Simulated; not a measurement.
# Zn2Ta2, a composed functional: a self-consistent calculation at fixed positions

Program: an electronic-structure code (development build), plane waves with its own PAW datasets. The cell is a known structure type with other elements put in, at an estimated volume. It was generated, and needn't be a real material.

## Input

Lengths are in Å, energies in eV and positions fractional. Keys for the starting density, mixing and convergence are left out.

```yaml
crystal:
  lattice:
    - [4.244985, 0.0, 0.0]
    - [0.0, 4.244985, 0.0]
    - [0.0, 0.0, 3.464322]
  atoms:
    - { symbol: Zn, position: [0.0, 0.5, 0.5] }
    - { symbol: Zn, position: [0.5, 0.0, 0.5] }
    - { symbol: Ta, position: [0.0, 0.0, 0.0] }
    - { symbol: Ta, position: [0.5, 0.5, 0.0] }
kpoints:
  mp_grid: { grid: [3, 3, 4], shift: [0, 0, 0] }
magnetization:
  spin_polarized: false
scf:
  occupations: { method: fermi_dirac }
hamiltonian:
  pseudopotentials: { kind: paw }
  xc: { preset: r2scan0, exx: 0.378 }
basis:
  ecutwfc: 500
```

## Result

The hybrid ran on the mesh above. Its free energy and density were then corrected to a 4×4×5 mesh, by adding the change that an r2SCAN run showed between the two meshes.

- Free energy: -26522.1479 eV per cell, -6630.5370 eV per atom (its zero depends on the PAW datasets)
- Valence electrons: 50
- k-points at the start of the run: 9
- Spin: not polarised

Electrons near each atom are the smooth valence density's integral over a sphere (radii in Å: Zn 1.40, Ta 1.40). The spheres may overlap, only waves up to 11 Å⁻¹ are summed, and the values aren't ionic charges.

| Atom | Electrons |
|---|---|
| Zn 1 | 11.75 |
| Zn 2 | 11.75 |
| Ta 3 | 11.14 |
| Ta 4 | 11.14 |

Long-wave Fourier components of the smooth valence density, as its integral over the cell times exp(-iG·r), in electrons:

| h k l | d, Å | Re | Im |
|---|---|---|---|
| 0 0 1 | 3.464 | -3.01 | 0.00 |
| 1 1 0 | 3.002 | -4.09 | 0.00 |
| 1 -1 0 | 3.002 | -4.09 | 0.00 |
| 1 1 1 | 2.269 | 22.7 | 0.00 |
| 1 1 -1 | 2.269 | 22.7 | 0.00 |
| 1 -1 1 | 2.269 | 22.7 | 0.00 |
| 1 -1 -1 | 2.269 | 22.7 | 0.00 |
| 0 2 0 | 2.123 | 20.9 | 0.00 |
| 2 0 0 | 2.123 | 20.9 | 0.00 |
| 0 2 1 | 1.810 | -6.27 | 0.00 |
| 0 2 -1 | 1.810 | -6.27 | 0.00 |
| 2 0 1 | 1.810 | -6.27 | 0.00 |
| 2 0 -1 | 1.810 | -6.27 | 0.00 |
| 0 0 2 | 1.732 | 16.5 | 0.00 |

This state isn't known to be the ground state.
